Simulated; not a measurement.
# Co3B2Ce, r2SCANh: a self-consistent calculation at fixed positions

Program: an electronic-structure code (development build), plane waves with its own PAW datasets. The cell is strained, with displaced atoms. It was generated, and needn't be a real material.

## Input

Lengths are in Å, energies in eV and positions fractional. Keys for the starting density, mixing and convergence are left out.

```yaml
crystal:
  lattice:
    - [2.293358, 4.185198, -0.212432]
    - [-2.675621, 4.405898, 0.01452]
    - [-0.136234, -0.06859, 3.063741]
  atoms:
    - { symbol: Co, position: [0.505815, 0.491835, 0.498305] }
    - { symbol: Co, position: [0.500912, 0.001247, 0.503444] }
    - { symbol: Co, position: [0.99927, 0.500218, 0.508723] }
    - { symbol: B, position: [0.328604, 0.336007, 0.990764] }
    - { symbol: B, position: [0.659478, 0.670008, 0.000886] }
    - { symbol: Ce, position: [0.991395, 0.007579, 0.005485] }
kpoints:
  mp_grid: { grid: [3, 2, 4], shift: [0, 0, 0] }
magnetization:
  spin_polarized: false
scf:
  occupations: { method: fermi_dirac }
hamiltonian:
  pseudopotentials: { kind: paw }
  xc: r2scanh
basis:
  ecutwfc: 500
```

## Result

The hybrid ran on the mesh above. Its free energy and density were then corrected to a 5×4×6 mesh, by adding the change that an r2SCAN run showed between the two meshes.

- Free energy: -22294.1118 eV per cell, -3715.6853 eV per atom (its zero depends on the PAW datasets)
- Valence electrons: 69
- k-points at the start of the run: 14
- Spin: not polarised

Electrons near each atom are the smooth valence density's integral over a sphere (radii in Å: Co 1.39, B 1.15, Ce 1.40). The spheres may overlap, only waves up to 11 Å⁻¹ are summed, and the values aren't ionic charges.

| Atom | Electrons |
|---|---|
| Co 1 | 17.50 |
| Co 2 | 17.43 |
| Co 3 | 17.62 |
| B 4 | 3.09 |
| B 5 | 3.02 |
| Ce 6 | 9.54 |

Long-wave Fourier components of the smooth valence density, as its integral over the cell times exp(-iG·r), in electrons:

| h k l | d, Å | Re | Im |
|---|---|---|---|
| 0 1 0 | 4.458 | -9.35 | -1.18 |
| 1 1 0 | 4.279 | -9.38 | 0.38 |
| 1 0 0 | 4.117 | -9.43 | 0.99 |
| 0 0 1 | 3.051 | -30.8 | 0.77 |
| 0 1 1 | 2.588 | 13.9 | 0.12 |
| 1 0 -1 | 2.581 | 13.7 | -0.78 |
| 1 2 0 | 2.575 | -6.40 | -0.64 |
| 1 1 -1 | 2.547 | 13.7 | 0.87 |
| 1 -1 0 | 2.469 | -6.66 | -0.66 |
| 0 1 -1 | 2.454 | 13.1 | 0.92 |
| 1 1 1 | 2.426 | 13.0 | -1.39 |
| 2 1 0 | 2.377 | -6.75 | 0.21 |
| 1 0 1 | 2.340 | 12.6 | -0.03 |
| 0 2 0 | 2.229 | 32.7 | 0.71 |

This state isn't known to be the ground state.
